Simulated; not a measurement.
# O2, a composed functional: a self-consistent calculation at fixed positions

Program: an electronic-structure code (development build), plane waves with its own PAW datasets. The system is an isolated atom, molecule or cluster in a periodic box.

## Input

Lengths are in Å, energies in eV and positions fractional. Keys for the starting density, mixing and convergence are left out.

```yaml
crystal:
  lattice:
    - [11.745912, 0.0, 0.0]
    - [0.0, 12.831472, 0.0]
    - [0.0, 0.0, 11.107787]
  atoms:
    - { symbol: O, position: [0.135775, 0.973434, 0.219615] }
    - { symbol: O, position: [0.099471, 0.899953, 0.097074] }
kpoints:
  mp_grid: { grid: [1, 1, 1], shift: [0.0, 0.0, 0.0] }
magnetization:
  spin_polarized: false
scf:
  occupations: { method: fermi_dirac, width: 0.0155 }
  lower_state_search: "off"
hamiltonian:
  pseudopotentials: { kind: paw }
  xc: { exchange: slater, correlation: lyp }
basis:
  ecutwfc: 420
```

## Result

- Free energy: -1085.4906 eV per cell, -542.7453 eV per atom (its zero depends on the PAW datasets)
- Energy extrapolated to zero smearing: -1085.4691 eV per cell
- Valence electrons: 12
- k-points at the start of the run: 1
- Spin: not polarised

Electrons near each atom are the smooth valence density's integral over a sphere (radii in Å: O 0.95). The spheres may overlap, only waves up to 11 Å⁻¹ are summed, and the values aren't ionic charges.

| Atom | Electrons |
|---|---|
| O 1 | 5.07 |
| O 2 | 5.07 |

Long-wave Fourier components of the smooth valence density, as its integral over the cell times exp(-iG·r), in electrons:

| h k l | d, Å | Re | Im |
|---|---|---|---|
| 0 1 0 | 12.832 | 10.5 | 4.43 |
| 1 0 0 | 11.746 | 8.58 | -7.82 |
| 0 0 1 | 11.108 | 5.89 | -9.07 |
| 1 1 0 | 8.664 | 10.2 | -3.60 |
| 1 -1 0 | 8.664 | 4.77 | -10.3 |
| 0 1 1 | 8.398 | 7.73 | -5.26 |
| 0 1 -1 | 8.398 | 1.99 | 11.1 |
| 1 0 1 | 8.071 | -1.62 | -9.86 |
| 1 0 -1 | 8.071 | 10.6 | 2.77 |
| 1 1 1 | 6.832 | 1.94 | -8.11 |
| 1 1 -1 | 6.832 | 8.80 | 6.74 |
| 1 -1 1 | 6.832 | -5.70 | -9.07 |
| 1 -1 -1 | 6.832 | 9.66 | -1.38 |
| 0 2 0 | 6.416 | 6.90 | 7.05 |

This state isn't known to be the ground state.
